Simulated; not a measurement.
# Sr4Fe4O8, PBE +U: a self-consistent calculation at fixed positions

Program: an electronic-structure code (development build), plane waves with its own PAW datasets. The cell is strained, with displaced atoms. It was generated, and needn't be a real material.

## Input

Lengths are in Å, energies in eV and positions fractional. Keys for the starting density, mixing and convergence are left out.

```yaml
crystal:
  lattice:
    - [7.915703, -0.160527, -0.015931]
    - [-0.080264, 3.740026, 8.7e-05]
    - [-0.01387, 0.000152, 7.036274]
  atoms:
    - { symbol: Sr, position: [0.262175, 0.527631, 0.251827] }
    - { symbol: Sr, position: [0.247518, 0.513344, 0.757895] }
    - { symbol: Sr, position: [0.751053, 0.500716, 0.236902] }
    - { symbol: Sr, position: [0.755837, 0.498235, 0.738562] }
    - { symbol: Fe, position: [0.001873, 0.022584, 0.00538], spin: 4.0 }
    - { symbol: Fe, position: [7.6e-05, 0.998109, 0.501634], spin: 4.0 }
    - { symbol: Fe, position: [0.48679, 0.006442, 0.993774], spin: 4.0 }
    - { symbol: Fe, position: [0.506944, 0.009154, 0.496543], spin: 4.0 }
    - { symbol: O, position: [0.252094, 0.995126, 0.00224] }
    - { symbol: O, position: [0.251826, 0.97269, 0.483847] }
    - { symbol: O, position: [0.760654, 0.020268, 0.987293] }
    - { symbol: O, position: [0.757191, 0.017138, 0.505198] }
    - { symbol: O, position: [0.997029, 0.473859, 0.989799] }
    - { symbol: O, position: [0.005029, 0.481778, 0.493735] }
    - { symbol: O, position: [0.491453, 0.516086, 0.002292] }
    - { symbol: O, position: [0.518133, 0.485092, 0.504528] }
kpoints:
  mp_grid: { grid: [3, 5, 3], shift: [0.5, 0.0, 0.0] }
magnetization:
  spin_polarized: true
scf:
  occupations: { method: fermi_dirac }
hamiltonian:
  pseudopotentials: { kind: paw }
  xc: pbe
  hubbard:
    projectors: all-electron-ortho-atomic
    sites:
      - { species: Fe, l: d, u_eff: 1.07 }
      - { species: O, l: p, u_eff: 4.13 }
basis:
  ecutwfc: 420
```

## Result

- Free energy: -36635.0284 eV per cell, -2289.6893 eV per atom (its zero depends on the PAW datasets)
- Energy extrapolated to zero smearing: -36634.9350 eV per cell
- Valence electrons: 152
- k-points at the start of the run: 23
- Spin: collinear
- Total spin moment of the cell: about 13.4 μB

Electrons near each atom are the smooth valence density's integral over a sphere (radii in Å: Sr 1.40, Fe 1.40, O 0.95). The spheres may overlap, only waves up to 11 Å⁻¹ are summed, and the values aren't ionic charges. The spin moments are the program's own, from other spheres that don't overlap.

| Atom | Electrons | Spin moment, μB |
|---|---|---|
| Sr 1 | 8.20 | -0.01 |
| Sr 2 | 8.15 | -0.01 |
| Sr 3 | 8.13 | -0.01 |
| Sr 4 | 8.19 | -0.01 |
| Fe 5 | 16.54 | 2.59 |
| Fe 6 | 16.26 | 2.84 |
| Fe 7 | 16.29 | 2.65 |
| Fe 8 | 16.19 | 2.92 |
| O 9 | 5.80 | 0.10 |
| O 10 | 5.76 | 0.11 |
| O 11 | 5.75 | 0.07 |
| O 12 | 5.79 | 0.11 |
| O 13 | 5.86 | 0.12 |
| O 14 | 5.81 | 0.12 |
| O 15 | 5.81 | 0.10 |
| O 16 | 5.82 | 0.14 |

Long-wave Fourier components of the smooth valence density, as its integral over the cell times exp(-iG·r), in electrons:

| h k l | d, Å | Re | Im |
|---|---|---|---|
| 1 0 0 | 7.910 | 0.45 | -0.48 |
| 0 0 1 | 7.036 | 0.41 | 0.12 |
| 1 0 -1 | 5.268 | 1.37 | -3.26 |
| 1 0 1 | 5.247 | -1.23 | -2.37 |
| 2 0 0 | 3.955 | 26.4 | 2.66 |
| 0 1 0 | 3.738 | 26.7 | -2.97 |
| 0 0 2 | 3.518 | 66.2 | 1.32 |
| 2 0 -1 | 3.454 | -0.78 | 5.04 |
| 2 0 1 | 3.442 | 0.29 | 5.20 |
| 1 -1 0 | 3.435 | -3.16 | 0.98 |
| 1 1 0 | 3.326 | 4.02 | -2.89 |
| 0 1 -1 | 3.301 | -0.88 | -1.33 |
| 0 1 1 | 3.301 | 0.48 | -1.99 |
| 1 0 -2 | 3.219 | -2.10 | 0.76 |

This state isn't known to be the ground state.
